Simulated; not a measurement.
# Ag2La2Cd2S6, PBE: a self-consistent calculation at fixed positions

Program: an electronic-structure code (development build), plane waves with its own PAW datasets. The cell is a known structure type with other elements put in, at an estimated volume. It was generated, and needn't be a real material.

## Input

Lengths are in Å, energies in eV and positions fractional. Keys for the starting density, mixing and convergence are left out.

```yaml
crystal:
  lattice:
    - [3.943393, 0.0, 0.0]
    - [1.971696, -6.990951, 0.0]
    - [0.0, 0.0, -10.109515]
  atoms:
    - { symbol: Ag, position: [0.45505, 0.0899, 0.25] }
    - { symbol: Ag, position: [0.54495, 0.9101, 0.75] }
    - { symbol: La, position: [0.0, 0.0, 0.5] }
    - { symbol: La, position: [0.0, 0.0, 0.0] }
    - { symbol: Cd, position: [0.74088, 0.51824, 0.25] }
    - { symbol: Cd, position: [0.25912, 0.48176, 0.75] }
    - { symbol: S, position: [0.0605, 0.879, 0.25] }
    - { symbol: S, position: [0.9395, 0.121, 0.75] }
    - { symbol: S, position: [0.3762, 0.2476, 0.4609] }
    - { symbol: S, position: [0.6238, 0.7524, 0.9609] }
    - { symbol: S, position: [0.6238, 0.7524, 0.5391] }
    - { symbol: S, position: [0.3762, 0.2476, 0.0391] }
kpoints:
  mp_grid: { grid: [5, 3, 2], shift: [0.5, 0.5, 0.0] }
magnetization:
  spin_polarized: false
scf:
  occupations: { method: fermi_dirac }
  lower_state_search: "off"
hamiltonian:
  pseudopotentials: { kind: paw }
  xc: pbe
basis:
  ecutwfc: 420
```

## Result

- Free energy: -49609.0787 eV per cell, -4134.0899 eV per atom (its zero depends on the PAW datasets)
- Energy extrapolated to zero smearing: -49609.0005 eV per cell
- Valence electrons: 136
- k-points at the start of the run: 16
- Spin: not polarised

Electrons near each atom are the smooth valence density's integral over a sphere (radii in Å: Ag 1.40, La 1.40, Cd 1.40, S 1.32). The spheres may overlap, only waves up to 11 Å⁻¹ are summed, and the values aren't ionic charges.

| Atom | Electrons |
|---|---|
| Ag 1 | 18.34 |
| Ag 2 | 18.34 |
| La 3 | 8.54 |
| La 4 | 8.54 |
| Cd 5 | 18.35 |
| Cd 6 | 18.35 |
| S 7 | 5.49 |
| S 8 | 5.49 |
| S 9 | 5.42 |
| S 10 | 5.42 |
| S 11 | 5.42 |
| S 12 | 5.42 |

Long-wave Fourier components of the smooth valence density, as its integral over the cell times exp(-iG·r), in electrons:

| h k l | d, Å | Re | Im |
|---|---|---|---|
| 0 1 0 | 6.991 | 18.8 | 0.00 |
| 0 1 1 | 5.750 | -12.0 | 0.00 |
| 0 1 -1 | 5.750 | 12.0 | 0.00 |
| 0 0 2 | 5.055 | -44.2 | 0.00 |
| 0 1 2 | 4.096 | 12.8 | 0.00 |
| 0 1 -2 | 4.096 | 12.8 | 0.00 |
| 1 0 0 | 3.795 | -21.9 | 0.00 |
| 1 1 0 | 3.795 | -21.9 | 0.00 |
| 1 0 1 | 3.553 | 16.8 | 0.00 |
| 1 0 -1 | 3.553 | -16.8 | 0.00 |
| 1 1 1 | 3.553 | -16.8 | 0.00 |
| 1 1 -1 | 3.553 | 16.8 | 0.00 |
| 0 2 0 | 3.495 | 37.7 | 0.00 |
| 0 2 1 | 3.304 | -24.6 | 0.00 |

This state isn't known to be the ground state.
